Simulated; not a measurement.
# Ru2Ge2Lu, a composed functional: a self-consistent calculation at fixed positions

Program: an electronic-structure code (development build), plane waves with its own PAW datasets. The cell is a known structure type with other elements put in, at an estimated volume. It was generated, and needn't be a real material.

## Input

Lengths are in Å, energies in eV and positions fractional. Keys for the starting density, mixing and convergence are left out.

```yaml
crystal:
  lattice:
    - [0.0, 4.225625, 0.0]
    - [4.225625, 0.0, 0.0]
    - [2.112813, 2.112813, -4.910481]
  atoms:
    - { symbol: Ru, position: [0.75, 0.25, 0.5] }
    - { symbol: Ru, position: [0.25, 0.75, 0.5] }
    - { symbol: Ge, position: [0.375, 0.375, 0.25] }
    - { symbol: Ge, position: [0.625, 0.625, 0.75] }
    - { symbol: Lu, position: [0.0, 0.0, 0.0] }
kpoints:
  mp_grid: { grid: [5, 5, 4], shift: [0.0, 0.0, 0.0] }
magnetization:
  spin_polarized: false
scf:
  occupations: { method: fermi_dirac }
  lower_state_search: "off"
hamiltonian:
  pseudopotentials: { kind: paw }
  xc: { exchange: r2scan, correlation: pbesol }
basis:
  ecutwfc: 500
```

## Result

- Free energy: -35171.7079 eV per cell, -7034.3416 eV per atom (its zero depends on the PAW datasets)
- Energy extrapolated to zero smearing: -35171.6694 eV per cell
- Valence electrons: 85
- k-points at the start of the run: 33
- Spin: not polarised

Electrons near each atom are the smooth valence density's integral over a sphere (radii in Å: Ru 1.40, Ge 1.40, Lu 1.40). The spheres may overlap, only waves up to 11 Å⁻¹ are summed, and the values aren't ionic charges.

| Atom | Electrons |
|---|---|
| Ru 1 | 15.42 |
| Ru 2 | 15.42 |
| Ge 3 | 13.56 |
| Ge 4 | 13.56 |
| Lu 5 | 22.71 |

Long-wave Fourier components of the smooth valence density, as its integral over the cell times exp(-iG·r), in electrons:

| h k l | d, Å | Re | Im |
|---|---|---|---|
| 0 0 1 | 4.910 | -5.26 | 0.00 |
| 0 1 0 | 3.882 | 3.89 | 0.00 |
| 0 1 1 | 3.882 | 3.89 | 0.00 |
| 1 0 0 | 3.882 | 3.89 | 0.00 |
| 1 0 1 | 3.882 | 3.89 | 0.00 |
| 1 1 1 | 2.988 | 17.1 | 0.00 |
| 1 -1 0 | 2.988 | 17.1 | 0.00 |
| 0 1 2 | 2.588 | 28.1 | 0.00 |
| 0 1 -1 | 2.588 | 28.1 | 0.00 |
| 1 0 2 | 2.588 | 28.1 | 0.00 |
| 1 0 -1 | 2.588 | 28.1 | 0.00 |
| 1 1 0 | 2.553 | 31.8 | 0.00 |
| 1 1 2 | 2.553 | 31.8 | 0.00 |
| 1 -1 1 | 2.553 | 31.8 | 0.00 |

This state isn't known to be the ground state.
